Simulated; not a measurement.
# Bi2W, r2SCAN: a self-consistent calculation at fixed positions

Program: an electronic-structure code (development build), plane waves with its own PAW datasets. The cell is a known structure type with other elements put in, at an estimated volume. It was generated, and needn't be a real material.

## Input

Lengths are in Å, energies in eV and positions fractional. Keys for the starting density, mixing and convergence are left out.

```yaml
crystal:
  lattice:
    - [0.0, 3.13012388, 3.13012388]
    - [3.13012388, 0.0, 3.13012388]
    - [3.13012388, 3.13012388, 0.0]
  atoms:
    - { symbol: Bi, position: [0.25, 0.25, 0.25] }
    - { symbol: Bi, position: [0.75, 0.75, 0.75] }
    - { symbol: W, position: [0.0, 0.0, 0.0] }
kpoints:
  mp_grid: { grid: [5, 5, 5], shift: [0.0, 0.0, 0.0] }
magnetization:
  spin_polarized: false
scf:
  occupations: { method: fermi_dirac, width: 0.0646 }
  lower_state_search: "off"
hamiltonian:
  pseudopotentials: { kind: paw }
  xc: r2scan
basis:
  ecutwfc: 500
```

## Result

- Free energy: -35214.1966 eV per cell, -11738.0655 eV per atom (its zero depends on the PAW datasets)
- Energy extrapolated to zero smearing: -35214.1795 eV per cell
- Valence electrons: 44
- k-points at the start of the run: 10
- Spin: not polarised

Electrons near each atom are the smooth valence density's integral over a sphere (radii in Å: Bi 1.40, W 1.40). The spheres may overlap, only waves up to 11 Å⁻¹ are summed, and the values aren't ionic charges.

| Atom | Electrons |
|---|---|
| Bi 1 | 13.28 |
| Bi 2 | 13.28 |
| W 3 | 13.01 |

Long-wave Fourier components of the smooth valence density, as its integral over the cell times exp(-iG·r), in electrons:

| h k l | d, Å | Re | Im |
|---|---|---|---|
| 0 0 1 | 3.614 | 9.00 | 0.00 |
| 0 1 0 | 3.614 | 9.00 | 0.00 |
| 1 0 0 | 3.614 | 9.00 | 0.00 |
| 1 1 1 | 3.614 | 9.00 | 0.00 |
| 0 1 1 | 3.130 | -8.71 | 0.00 |
| 1 0 1 | 3.130 | -8.71 | 0.00 |
| 1 1 0 | 3.130 | -8.71 | 0.00 |
| 0 1 -1 | 2.213 | 15.2 | 0.00 |
| 1 0 -1 | 2.213 | 15.2 | 0.00 |
| 1 1 2 | 2.213 | 15.2 | 0.00 |
| 1 2 1 | 2.213 | 15.2 | 0.00 |
| 1 -1 0 | 2.213 | 15.2 | 0.00 |
| 2 1 1 | 2.213 | 15.2 | 0.00 |
| 0 1 2 | 1.887 | 3.40 | 0.00 |

This state isn't known to be the ground state.
